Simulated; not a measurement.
# Ge2BLi3, a composed functional: a self-consistent calculation at fixed positions

Program: an electronic-structure code (development build), plane waves with its own PAW datasets. The cell is a crystal's, with a point defect. It was generated, and needn't be a real material.

## Input

Lengths are in Å, energies in eV and positions fractional. Keys for the starting density, mixing and convergence are left out.

```yaml
crystal:
  lattice:
    - [4.514385, 0.050749, -0.036636]
    - [-2.213243, 3.916657, 0.040247]
    - [-2.292701, 1.323304, 6.223974]
  atoms:
    - { symbol: Ge, position: [0.384198, 0.561721, 0.23261] }
    - { symbol: Ge, position: [0.310805, 0.728191, 0.79409] }
    - { symbol: B, position: [0.121911, 0.804403, 0.399148] }
    - { symbol: Li, position: [0.882491, 0.143876, 0.489327] }
    - { symbol: Li, position: [0.725325, 0.273951, 0.107693] }
    - { symbol: Li, position: [0.054159, 0.091518, 0.981294] }
kpoints:
  mp_grid: { grid: [5, 5, 3], shift: [0.0, 0.5, 0.0] }
magnetization:
  spin_polarized: false
scf:
  occupations: { method: fermi_dirac }
  lower_state_search: "off"
hamiltonian:
  pseudopotentials: { kind: paw }
  xc: { exchange: r2scan, correlation: pbe }
basis:
  ecutwfc: 500
```

## Result

- Free energy: -9374.1675 eV per cell, -1562.3612 eV per atom (its zero depends on the PAW datasets)
- Energy extrapolated to zero smearing: -9374.1415 eV per cell
- Valence electrons: 40
- k-points at the start of the run: 38
- Spin: not polarised

Electrons near each atom are the smooth valence density's integral over a sphere (radii in Å: Ge 1.40, B 1.15, Li 1.40). The spheres may overlap, only waves up to 11 Å⁻¹ are summed, and the values aren't ionic charges.

| Atom | Electrons |
|---|---|
| Ge 1 | 12.70 |
| Ge 2 | 12.68 |
| B 3 | 2.18 |
| Li 4 | 2.52 |
| Li 5 | 2.65 |
| Li 6 | 2.71 |

Long-wave Fourier components of the smooth valence density, as its integral over the cell times exp(-iG·r), in electrons:

| h k l | d, Å | Re | Im |
|---|---|---|---|
| 0 0 1 | 6.197 | 4.81 | -3.23 |
| 1 0 0 | 3.862 | -7.75 | -16.0 |
| 0 1 0 | 3.846 | -8.34 | 11.8 |
| 1 -1 -1 | 3.812 | -4.13 | 13.8 |
| 1 0 -1 | 3.651 | -5.97 | -6.64 |
| 0 1 1 | 3.643 | -8.13 | 9.32 |
| 1 -1 0 | 3.555 | -5.25 | 15.1 |
| 0 0 2 | 3.099 | -13.6 | 3.24 |
| 1 -1 -2 | 3.007 | 4.44 | -7.05 |
| 1 0 1 | 2.999 | 0.54 | 0.43 |
| 0 1 -1 | 2.989 | 4.42 | -6.47 |
| 1 0 -2 | 2.721 | 7.12 | 12.5 |
| 0 1 2 | 2.720 | 5.58 | -11.0 |
| 1 -1 1 | 2.658 | 2.13 | -8.70 |

This state isn't known to be the ground state.
